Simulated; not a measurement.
# ReCaBa2O6, PBE +U: a self-consistent calculation at fixed positions

Program: an electronic-structure code (development build), plane waves with its own PAW datasets. The cell is a known structure type with other elements put in, at an estimated volume. It was generated, and needn't be a real material.

## Input

Lengths are in Å, energies in eV and positions fractional. Keys for the starting density, mixing and convergence are left out.

```yaml
crystal:
  lattice:
    - [0.0, 4.19797534, 4.19797534]
    - [4.19797534, 0.0, 4.19797534]
    - [4.19797534, 4.19797534, 0.0]
  symmetry: { detect: false, time_reversal: true }
  atoms:
    - { symbol: Re, position: [0.0, 0.0, 0.0], spin: 1.0 }
    - { symbol: Ca, position: [0.5, 0.5, 0.5] }
    - { symbol: Ba, position: [0.25, 0.25, 0.25] }
    - { symbol: Ba, position: [0.75, 0.75, 0.75] }
    - { symbol: O, position: [0.77155948, 0.22844052, 0.22844052] }
    - { symbol: O, position: [0.22844052, 0.77155948, 0.77155948] }
    - { symbol: O, position: [0.22844052, 0.77155948, 0.22844052] }
    - { symbol: O, position: [0.77155948, 0.22844052, 0.77155948] }
    - { symbol: O, position: [0.22844052, 0.22844052, 0.77155948] }
    - { symbol: O, position: [0.77155948, 0.77155948, 0.22844052] }
kpoints:
  mp_grid: { grid: [4, 4, 4], shift: [0.0, 0.0, 0.0] }
magnetization:
  spin_polarized: true
scf:
  occupations: { method: gaussian, width: 0.0484 }
hamiltonian:
  pseudopotentials: { kind: paw }
  xc: pbe
  hubbard:
    projectors: all-electron-ortho-atomic
    sites: [{ species: Re, l: d, u_eff: 2.47 }]
basis:
  ecutwfc: 420
```

## Result

- Free energy: -27996.2112 eV per cell, -2799.6211 eV per atom (its zero depends on the PAW datasets)
- Energy extrapolated to zero smearing: -27996.2112 eV per cell
- Valence electrons: 81
- k-points at the start of the run: 36
- Spin: collinear
- Total spin moment of the cell: about 1.0 μB

Electrons near each atom are the smooth valence density's integral over a sphere (radii in Å: Re 1.40, Ca 1.40, Ba 1.40, O 0.95). The spheres may overlap, only waves up to 11 Å⁻¹ are summed, and the values aren't ionic charges. The spin moments are the program's own, from other spheres that don't overlap.

| Atom | Electrons | Spin moment, μB |
|---|---|---|
| Re 1 | 14.70 | 0.45 |
| Ca 2 | 8.80 | 0.01 |
| Ba 3 | 7.35 | 0.01 |
| Ba 4 | 7.35 | 0.01 |
| O 5 | 5.72 | 0.01 |
| O 6 | 5.72 | 0.01 |
| O 7 | 5.72 | 0.01 |
| O 8 | 5.72 | 0.01 |
| O 9 | 5.72 | 0.01 |
| O 10 | 5.72 | 0.01 |

Eigenvalues of the Hubbard occupation matrices (spin up; spin down):

- Re 1 5d: 0.43 0.43 0.48 0.48 0.91; 0.35 0.39 0.39 0.42 0.42

Long-wave Fourier components of the smooth valence density, as the integral over the cell of the density times exp(-iG·r), in electrons:

| h k l | d, Å | Re | Im |
|---|---|---|---|
| 0 0 1 | 4.847 | 8.10 | 0.00 |
| 0 1 0 | 4.847 | 8.10 | 0.00 |
| 1 0 0 | 4.847 | 8.10 | 0.00 |
| 1 1 1 | 4.847 | 8.09 | 0.00 |
| 0 1 1 | 4.198 | 17.6 | 0.00 |
| 1 0 1 | 4.198 | 17.6 | 0.00 |
| 1 1 0 | 4.198 | 17.6 | 0.00 |
| 0 1 -1 | 2.968 | 11.9 | 0.00 |
| 1 0 -1 | 2.968 | 11.9 | 0.00 |
| 1 1 2 | 2.968 | 11.8 | 0.00 |
| 1 2 1 | 2.968 | 11.8 | 0.00 |
| 1 -1 0 | 2.968 | 11.9 | 0.00 |
| 2 1 1 | 2.968 | 11.8 | 0.00 |
| 0 1 2 | 2.531 | 0.69 | 0.00 |

This state isn't known to be the ground state.
